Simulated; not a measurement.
# RbTl4As3, a composed functional: a self-consistent calculation at fixed positions

Program: an electronic-structure code (development build), plane waves with its own PAW datasets. The cell is a known structure type with other elements put in, then strained and with its atoms displaced. It was generated, and needn't be a real material.

## Input

Lengths are in Å, energies in eV and positions fractional. Keys for the starting density, mixing and convergence are left out.

```yaml
crystal:
  lattice:
    - [4.582834, -0.027929, -0.022809]
    - [-0.027929, 4.611383, 0.040821]
    - [-0.056578, 0.101256, 11.305082]
  atoms:
    - { symbol: Rb, position: [0.01275, 0.996833, 0.493464] }
    - { symbol: Tl, position: [0.963233, 0.502036, 0.166243] }
    - { symbol: Tl, position: [0.496836, 0.993003, 0.159222] }
    - { symbol: Tl, position: [0.99858, 0.549289, 0.838222] }
    - { symbol: Tl, position: [0.502356, 0.040104, 0.843368] }
    - { symbol: As, position: [0.498723, 0.51927, 0.295002] }
    - { symbol: As, position: [0.464081, 0.513951, 0.702731] }
    - { symbol: As, position: [0.946825, 0.068393, 0.987129] }
kpoints:
  mp_grid: { grid: [4, 4, 2], shift: [0.0, 0.0, 0.0] }
magnetization:
  spin_polarized: false
scf:
  occupations: { method: cold, width: 0.0756 }
  lower_state_search: "off"
hamiltonian:
  pseudopotentials: { kind: paw }
  xc:
    exchange: { pbe: { weight: 1.0, kappa: 1.16, mu: 0.2044 } }
    correlation: { pbe: { weight: 1.0, beta: 0.0449 } }
basis:
  ecutwfc: 420
```

## Result

- Free energy: -63620.0134 eV per cell, -7952.5017 eV per atom (its zero depends on the PAW datasets)
- Energy extrapolated to zero smearing: -63620.0145 eV per cell
- Valence electrons: 106
- k-points at the start of the run: 20
- Spin: not polarised

Electrons near each atom are the smooth valence density's integral over a sphere (radii in Å: Rb 1.40, Tl 1.40, As 1.40). The spheres may overlap, only waves up to 11 Å⁻¹ are summed, and the values aren't ionic charges.

| Atom | Electrons |
|---|---|
| Rb 1 | 7.44 |
| Tl 2 | 11.40 |
| Tl 3 | 11.40 |
| Tl 4 | 11.40 |
| Tl 5 | 11.43 |
| As 6 | 14.05 |
| As 7 | 14.00 |
| As 8 | 14.05 |

Long-wave Fourier components of the smooth valence density, as its integral over the cell times exp(-iG·r), in electrons:

| h k l | d, Å | Re | Im |
|---|---|---|---|
| 0 0 1 | 11.303 | 24.0 | 0.49 |
| 0 0 2 | 5.652 | -20.8 | 2.78 |
| 0 1 0 | 4.611 | -7.32 | -1.34 |
| 1 0 0 | 4.582 | -7.12 | 2.89 |
| 0 1 1 | 4.296 | 13.5 | -4.54 |
| 1 0 -1 | 4.261 | 8.11 | 5.12 |
| 0 1 -1 | 4.243 | 12.0 | -6.21 |
| 1 0 1 | 4.232 | 15.4 | 7.49 |
| 0 0 3 | 3.768 | -10.2 | 3.54 |
| 0 1 2 | 3.604 | 35.5 | -4.64 |
| 1 0 -2 | 3.577 | 33.6 | 1.92 |
| 1 0 2 | 3.542 | 32.1 | 6.91 |
| 0 1 -2 | 3.542 | 33.9 | -9.26 |
| 1 -1 0 | 3.270 | 3.50 | 5.69 |

This state isn't known to be the ground state.
